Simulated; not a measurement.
# Bi2Ag2K4, a composed functional: a self-consistent calculation at fixed positions

Program: an electronic-structure code (development build), plane waves with its own PAW datasets. The cell is strained, with displaced atoms. It was generated, and needn't be a real material.

## Input

Lengths are in Å, energies in eV and positions fractional. Keys for the starting density, mixing and convergence are left out.

```yaml
crystal:
  lattice:
    - [5.36683, 4.258749, 0.000125]
    - [5.366793, -4.258702, 1.3e-05]
    - [-8.3e-05, -8.5e-05, -6.434099]
  atoms:
    - { symbol: Bi, position: [0.211941, 0.787062, 0.764948] }
    - { symbol: Bi, position: [0.766128, 0.204154, 0.240872] }
    - { symbol: Ag, position: [0.505913, 0.522016, 0.012994] }
    - { symbol: Ag, position: [0.500536, 0.476096, 0.489152] }
    - { symbol: K, position: [0.683512, 0.991739, 0.772516] }
    - { symbol: K, position: [0.30867, 0.013041, 0.225081] }
    - { symbol: K, position: [0.976428, 0.68548, 0.259831] }
    - { symbol: K, position: [0.998327, 0.355877, 0.771575] }
kpoints:
  mp_grid: { grid: [2, 2, 2], shift: [0, 0, 0] }
magnetization:
  spin_polarized: false
scf:
  occupations: { method: gaussian, width: 0.2392 }
hamiltonian:
  pseudopotentials: { kind: paw }
  xc: { preset: r2scan0, exx: 0.071 }
basis:
  ecutwfc: 500
```

## Result

The hybrid ran on the mesh above. Its free energy and density were then corrected to a 3×3×3 mesh, by adding the change that an r2SCAN run showed between the two meshes.

- Free energy: -46201.1720 eV per cell, -5775.1465 eV per atom (its zero depends on the PAW datasets)
- Valence electrons: 104
- k-points at the start of the run: 8
- Spin: not polarised

Electrons near each atom are the smooth valence density's integral over a sphere (radii in Å: Bi 1.40, Ag 1.40, K 1.40). The spheres may overlap, only waves up to 11 Å⁻¹ are summed, and the values aren't ionic charges.

| Atom | Electrons |
|---|---|
| Bi 1 | 12.92 |
| Bi 2 | 12.95 |
| Ag 3 | 17.99 |
| Ag 4 | 17.96 |
| K 5 | 7.83 |
| K 6 | 7.83 |
| K 7 | 7.83 |
| K 8 | 7.83 |

Long-wave Fourier components of the smooth valence density, as the integral over the cell of the density times exp(-iG·r), in electrons:

| h k l | d, Å | Re | Im |
|---|---|---|---|
| 1 0 0 | 6.672 | -20.9 | 2.05 |
| 0 1 0 | 6.672 | -20.1 | 0.77 |
| 0 0 1 | 6.434 | 4.76 | -2.64 |
| 1 1 0 | 5.367 | 42.5 | 2.20 |
| 1 0 -1 | 4.631 | -10.9 | -3.62 |
| 0 1 1 | 4.631 | -9.40 | 4.16 |
| 0 1 -1 | 4.631 | 13.4 | 3.55 |
| 1 0 1 | 4.631 | 11.1 | 3.62 |
| 1 -1 0 | 4.259 | 0.94 | -2.97 |
| 1 1 -1 | 4.121 | -0.58 | -3.12 |
| 1 1 1 | 4.121 | 1.28 | -8.50 |
| 1 -1 -1 | 3.551 | 10.8 | 8.50 |
| 1 -1 1 | 3.551 | -15.1 | -0.06 |
| 2 0 0 | 3.336 | 13.8 | -2.05 |

This state isn't known to be the ground state.
